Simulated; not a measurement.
# F4Au2In2, Hartree-Fock: a self-consistent calculation at fixed positions

Program: an electronic-structure code (development build), plane waves with its own PAW datasets. The cell is a known structure type with other elements put in, at an estimated volume. It was generated, and needn't be a real material.

## Input

Lengths are in Å, energies in eV and positions fractional. Keys for the starting density, mixing and convergence are left out.

```yaml
crystal:
  lattice:
    - [1.763382, 3.054265, 0.0]
    - [-1.763382, 3.054265, 0.0]
    - [0.0, 0.0, 13.245433]
  atoms:
    - { symbol: F, position: [0.3333, 0.3334, 0.0841] }
    - { symbol: F, position: [0.6666, 0.6667, 0.5841] }
    - { symbol: F, position: [0.3333, 0.3334, 0.4159] }
    - { symbol: F, position: [0.6667, 0.6667, 0.9159] }
    - { symbol: Au, position: [0.3333, 0.3334, 0.25] }
    - { symbol: Au, position: [0.6666, 0.6667, 0.75] }
    - { symbol: In, position: [0.0, 0.0, 0.0] }
    - { symbol: In, position: [0.0, 0.0, 0.5] }
kpoints:
  mp_grid: { grid: [4, 4, 1], shift: [0, 0, 0] }
magnetization:
  spin_polarized: false
scf:
  occupations: { method: fermi_dirac }
hamiltonian:
  pseudopotentials: { kind: paw }
  xc: hf
total_charge: 2
basis:
  ecutwfc: 420
```

## Result

The hybrid ran on the mesh above. Its free energy and density were then corrected to a 6×6×2 mesh, by adding the change that a PBE run showed between the two meshes.

- Free energy: -40330.0489 eV per cell, -5041.2561 eV per atom (its zero depends on the PAW datasets)
- Valence electrons: 90
- k-points at the start of the run: 10
- Spin: not polarised

Electrons near each atom are the smooth valence density's integral over a sphere (radii in Å: F 0.96, Au 1.40, In 1.40). The spheres may overlap, only waves up to 11 Å⁻¹ are summed, and the values aren't ionic charges.

| Atom | Electrons |
|---|---|
| F 1 | 6.80 |
| F 2 | 6.80 |
| F 3 | 6.80 |
| F 4 | 6.80 |
| Au 5 | 17.52 |
| Au 6 | 17.52 |
| In 7 | 10.90 |
| In 8 | 10.90 |

Long-wave Fourier components of the smooth valence density, as its integral over the cell times exp(-iG·r), in electrons:

| h k l | d, Å | Re | Im |
|---|---|---|---|
| 0 0 2 | 6.623 | 1.30 | 0.00 |
| 0 0 4 | 3.311 | 29.9 | 0.00 |
| 1 0 0 | 3.054 | -8.01 | -0.01 |
| 0 1 0 | 3.054 | -8.01 | 0.01 |
| 1 1 0 | 3.054 | -8.01 | 0.00 |
| 1 0 1 | 2.976 | -29.8 | -0.01 |
| 1 0 -1 | 2.976 | 29.8 | 0.01 |
| 0 1 1 | 2.976 | -29.8 | 0.01 |
| 0 1 -1 | 2.976 | 29.8 | -0.01 |
| 1 1 1 | 2.976 | 29.8 | 0.00 |
| 1 1 -1 | 2.976 | -29.8 | 0.00 |
| 0 1 2 | 2.773 | 19.7 | 0.00 |
| 0 1 -2 | 2.773 | 19.7 | 0.00 |
| 1 0 2 | 2.773 | 19.7 | 0.01 |

This state isn't known to be the ground state.
